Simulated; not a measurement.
# Er2Sn2Pd4, a composed functional: a self-consistent calculation at fixed positions

Program: an electronic-structure code (development build), plane waves with its own PAW datasets. The cell is strained, with displaced atoms. It was generated, and needn't be a real material.

## Input

Lengths are in Å, energies in eV and positions fractional. Keys for the starting density, mixing and convergence are left out.

```yaml
crystal:
  lattice:
    - [-3.361335, 6.970782, 3.501813]
    - [3.325218, 0.066992, 3.331713]
    - [3.324319, 3.432938, 0.067891]
  atoms:
    - { symbol: Er, position: [0.999897, 0.982387, 0.988346] }
    - { symbol: Er, position: [0.496127, 0.523555, 0.003778] }
    - { symbol: Sn, position: [0.239197, 0.82427, 0.491861] }
    - { symbol: Sn, position: [0.757622, 0.324991, 0.445749] }
    - { symbol: Pd, position: [0.129602, 0.370352, 0.22888] }
    - { symbol: Pd, position: [0.595274, 0.898476, 0.183801] }
    - { symbol: Pd, position: [0.35967, 0.116658, 0.804333] }
    - { symbol: Pd, position: [0.883247, 0.650327, 0.77422] }
kpoints:
  mp_grid: { grid: [3, 5, 5], shift: [0.0, 0.5, 0.0] }
magnetization:
  spin_polarized: false
scf:
  occupations: { method: fermi_dirac, width: 0.0752 }
  lower_state_search: "off"
hamiltonian:
  pseudopotentials: { kind: paw }
  xc: { exchange: { rpw86: 0.41, b88: 0.59 }, correlation: lyp }
basis:
  ecutwfc: 420
```

## Result

- Free energy: -64349.9912 eV per cell, -8043.7489 eV per atom (its zero depends on the PAW datasets)
- Energy extrapolated to zero smearing: -64349.5740 eV per cell
- Valence electrons: 144
- k-points at the start of the run: 38
- Spin: not polarised

Electrons near each atom are the smooth valence density's integral over a sphere (radii in Å: Er 1.40, Sn 1.40, Pd 1.40). The spheres may overlap, only waves up to 11 Å⁻¹ are summed, and the values aren't ionic charges.

| Atom | Electrons |
|---|---|
| Er 1 | 20.21 |
| Er 2 | 20.19 |
| Sn 3 | 12.48 |
| Sn 4 | 12.37 |
| Pd 5 | 17.45 |
| Pd 6 | 17.41 |
| Pd 7 | 17.40 |
| Pd 8 | 17.44 |

Long-wave Fourier components of the smooth valence density, as the integral over the cell of the density times exp(-iG·r), in electrons:

| h k l | d, Å | Re | Im |
|---|---|---|---|
| 1 0 0 | 7.928 | 0.93 | -4.95 |
| 1 0 1 | 4.070 | -5.14 | 4.23 |
| 0 1 1 | 4.037 | -2.13 | 8.39 |
| 0 1 0 | 3.985 | 3.89 | 4.53 |
| 2 0 0 | 3.964 | 17.1 | 1.10 |
| 1 1 1 | 3.936 | -1.45 | 5.41 |
| 1 -1 0 | 3.834 | 14.0 | -8.68 |
| 0 0 1 | 3.834 | 28.4 | -2.59 |
| 2 0 1 | 3.440 | 2.20 | 0.55 |
| 1 1 0 | 3.338 | -3.38 | -7.82 |
| 1 -1 -1 | 3.334 | -1.70 | 0.50 |
| 2 1 1 | 3.169 | 2.90 | -0.06 |
| 2 -1 0 | 3.088 | 3.96 | -10.1 |
| 1 0 -1 | 3.050 | -5.73 | -3.97 |

This state isn't known to be the ground state. Spin polarisation was switched off, and a magnetic state may lie much lower.
